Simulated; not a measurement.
# O2Tm2S, revPBE0: a self-consistent calculation at fixed positions

Program: an electronic-structure code (development build), plane waves with its own PAW datasets. The cell is a known structure type with other elements put in, at an estimated volume. It was generated, and needn't be a real material.

## Input

Lengths are in Å, energies in eV and positions fractional. Keys for the starting density, mixing and convergence are left out.

```yaml
crystal:
  lattice:
    - [3.714274, 0.0, 0.0]
    - [-1.857137, 3.216657, 0.0]
    - [0.0, 0.0, 6.604786]
  atoms:
    - { symbol: O, position: [0.3333, 0.6667, 0.62] }
    - { symbol: O, position: [0.6667, 0.3333, 0.38] }
    - { symbol: Tm, position: [0.3333, 0.6667, 0.29] }
    - { symbol: Tm, position: [0.6667, 0.3333, 0.71] }
    - { symbol: S, position: [0.0, 0.0, 0.0] }
kpoints:
  mp_grid: { grid: [3, 3, 2], shift: [0, 0, 0] }
magnetization:
  spin_polarized: false
scf:
  occupations: { method: fermi_dirac }
hamiltonian:
  pseudopotentials: { kind: paw }
  xc: revpbe0
basis:
  ecutwfc: 420
```

## Result

The hybrid ran on the mesh above. Its free energy and density were then corrected to a 6×6×3 mesh, by adding the change that a revPBE run showed between the two meshes.

- Free energy: -27877.7839 eV per cell, -5575.5568 eV per atom (its zero depends on the PAW datasets)
- Valence electrons: 64
- k-points at the start of the run: 8
- Spin: not polarised

Electrons near each atom are the smooth valence density's integral over a sphere (radii in Å: O 0.95, Tm 1.40, S 1.32). The spheres may overlap, only waves up to 11 Å⁻¹ are summed, and the values aren't ionic charges.

| Atom | Electrons |
|---|---|
| O 1 | 5.83 |
| O 2 | 5.83 |
| Tm 3 | 20.87 |
| Tm 4 | 20.87 |
| S 5 | 5.47 |

Long-wave Fourier components of the smooth valence density, as its integral over the cell times exp(-iG·r), in electrons:

| h k l | d, Å | Re | Im |
|---|---|---|---|
| 0 0 1 | 6.605 | -13.4 | 0.00 |
| 0 0 2 | 3.302 | -25.0 | 0.00 |
| 1 0 0 | 3.217 | -18.1 | 0.00 |
| 0 1 0 | 3.217 | -18.1 | 0.00 |
| 1 -1 0 | 3.217 | -18.1 | 0.00 |
| 0 1 1 | 2.892 | 30.0 | 0.00 |
| 0 1 -1 | 2.892 | -10.6 | 0.00 |
| 1 0 1 | 2.892 | -10.6 | 0.00 |
| 1 0 -1 | 2.892 | 30.0 | 0.00 |
| 1 -1 1 | 2.892 | 30.0 | 0.00 |
| 1 -1 -1 | 2.892 | -10.6 | 0.00 |
| 1 0 2 | 2.304 | 17.2 | 0.00 |
| 1 0 -2 | 2.304 | 8.01 | 0.00 |
| 0 1 2 | 2.304 | 8.01 | 0.00 |

A later search on this cell and these settings reached a state 191 meV per atom lower, so the state above isn't the ground state.
